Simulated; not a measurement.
# AlOs3, a composed functional: a self-consistent calculation at fixed positions

Program: an electronic-structure code (development build), plane waves with its own PAW datasets. The cell is a known structure type with other elements put in, at an estimated volume. It was generated, and needn't be a real material.

## Input

Lengths are in Å, energies in eV and positions fractional. Keys for the starting density, mixing and convergence are left out.

```yaml
crystal:
  lattice:
    - [4.181746, 0.0, 0.0]
    - [0.0, 4.181746, 0.0]
    - [0.0, 0.0, 4.181746]
  atoms:
    - { symbol: Al, position: [0.0, 0.0, 0.0] }
    - { symbol: Os, position: [0.0, 0.5, 0.5] }
    - { symbol: Os, position: [0.5, 0.0, 0.5] }
    - { symbol: Os, position: [0.5, 0.5, 0.0] }
kpoints:
  mp_grid: { grid: [4, 4, 4], shift: [0.5, 0.5, 0.5] }
magnetization:
  spin_polarized: false
scf:
  occupations: { method: fermi_dirac }
  lower_state_search: "off"
hamiltonian:
  pseudopotentials: { kind: paw }
  xc: { exchange: slater, correlation: pbe }
basis:
  ecutwfc: 420
```

## Result

- Free energy: -33585.1004 eV per cell, -8396.2751 eV per atom (its zero depends on the PAW datasets)
- Energy extrapolated to zero smearing: -33585.0155 eV per cell
- Valence electrons: 51
- k-points at the start of the run: 4
- Spin: not polarised

Electrons near each atom are the smooth valence density's integral over a sphere (radii in Å: Al 1.40, Os 1.40). The spheres may overlap, only waves up to 11 Å⁻¹ are summed, and the values aren't ionic charges.

| Atom | Electrons |
|---|---|
| Al 1 | 1.94 |
| Os 2 | 14.43 |
| Os 3 | 14.43 |
| Os 4 | 14.43 |

Long-wave Fourier components of the smooth valence density, as its integral over the cell times exp(-iG·r), in electrons:

| h k l | d, Å | Re | Im |
|---|---|---|---|
| 0 0 1 | 4.182 | -10.5 | 0.00 |
| 0 1 0 | 4.182 | -10.5 | 0.00 |
| 1 0 0 | 4.182 | -10.5 | 0.00 |
| 0 1 1 | 2.957 | -8.44 | 0.00 |
| 0 1 -1 | 2.957 | -8.44 | 0.00 |
| 1 0 1 | 2.957 | -8.44 | 0.00 |
| 1 0 -1 | 2.957 | -8.44 | 0.00 |
| 1 1 0 | 2.957 | -8.44 | 0.00 |
| 1 -1 0 | 2.957 | -8.44 | 0.00 |
| 1 1 1 | 2.414 | 20.5 | 0.00 |
| 1 1 -1 | 2.414 | 20.5 | 0.00 |
| 1 -1 1 | 2.414 | 20.5 | 0.00 |
| 1 -1 -1 | 2.414 | 20.5 | 0.00 |
| 0 0 2 | 2.091 | 16.3 | 0.00 |

This state isn't known to be the ground state.
